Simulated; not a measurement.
# O2Rb2Hg, r2SCAN0: a self-consistent calculation at fixed positions

Program: an electronic-structure code (development build), plane waves with its own PAW datasets. The cell is strained, with displaced atoms. It was generated, and needn't be a real material.

## Input

Lengths are in Å, energies in eV and positions fractional. Keys for the starting density, mixing and convergence are left out.

```yaml
crystal:
  lattice:
    - [-0.092205, 3.978834, 0.11617]
    - [4.002072, -0.092205, 0.018096]
    - [1.923846, 1.743744, -7.069434]
  atoms:
    - { symbol: O, position: [0.128398, 0.156304, 0.72695] }
    - { symbol: O, position: [0.846517, 0.858451, 0.276143] }
    - { symbol: Rb, position: [0.333883, 0.324196, 0.328381] }
    - { symbol: Rb, position: [0.66062, 0.646739, 0.681059] }
    - { symbol: Hg, position: [0.990062, 0.986463, 0.00318] }
kpoints:
  mp_grid: { grid: [3, 3, 2], shift: [0, 0, 0] }
magnetization:
  spin_polarized: false
scf:
  occupations: { method: fermi_dirac }
hamiltonian:
  pseudopotentials: { kind: paw }
  xc: r2scan0
basis:
  ecutwfc: 500
```

## Result

The hybrid ran on the mesh above. Its free energy and density were then corrected to a 5×5×3 mesh, by adding the change that an r2SCAN run showed between the two meshes.

- Free energy: -21516.9552 eV per cell, -4303.3910 eV per atom (its zero depends on the PAW datasets)
- Valence electrons: 50
- k-points at the start of the run: 10
- Spin: not polarised

Electrons near each atom are the smooth valence density's integral over a sphere (radii in Å: O 0.95, Rb 1.40, Hg 1.40). The spheres may overlap, only waves up to 11 Å⁻¹ are summed, and the values aren't ionic charges.

| Atom | Electrons |
|---|---|
| O 1 | 5.65 |
| O 2 | 5.66 |
| Rb 3 | 7.50 |
| Rb 4 | 7.51 |
| Hg 5 | 18.91 |

Long-wave Fourier components of the smooth valence density, as the integral over the cell of the density times exp(-iG·r), in electrons:

| h k l | d, Å | Re | Im |
|---|---|---|---|
| 0 0 1 | 7.127 | 9.45 | -0.14 |
| 1 0 0 | 3.883 | 15.8 | 1.35 |
| 0 1 0 | 3.861 | 15.2 | 0.45 |
| 0 1 1 | 3.839 | 16.4 | 0.21 |
| 1 0 1 | 3.770 | 15.8 | 1.17 |
| 0 0 2 | 3.564 | -1.93 | 0.00 |
| 1 0 -1 | 3.137 | 13.6 | 0.76 |
| 0 1 -1 | 3.076 | 12.9 | 2.67 |
| 0 1 2 | 3.043 | 13.6 | 1.33 |
| 1 0 2 | 2.964 | 13.0 | -0.51 |
| 1 -1 0 | 2.886 | 28.7 | 0.24 |
| 1 1 1 | 2.754 | 27.3 | 2.25 |
| 1 -1 -1 | 2.707 | 7.14 | 0.00 |
| 1 -1 1 | 2.644 | 6.37 | -0.35 |

This state isn't known to be the ground state.
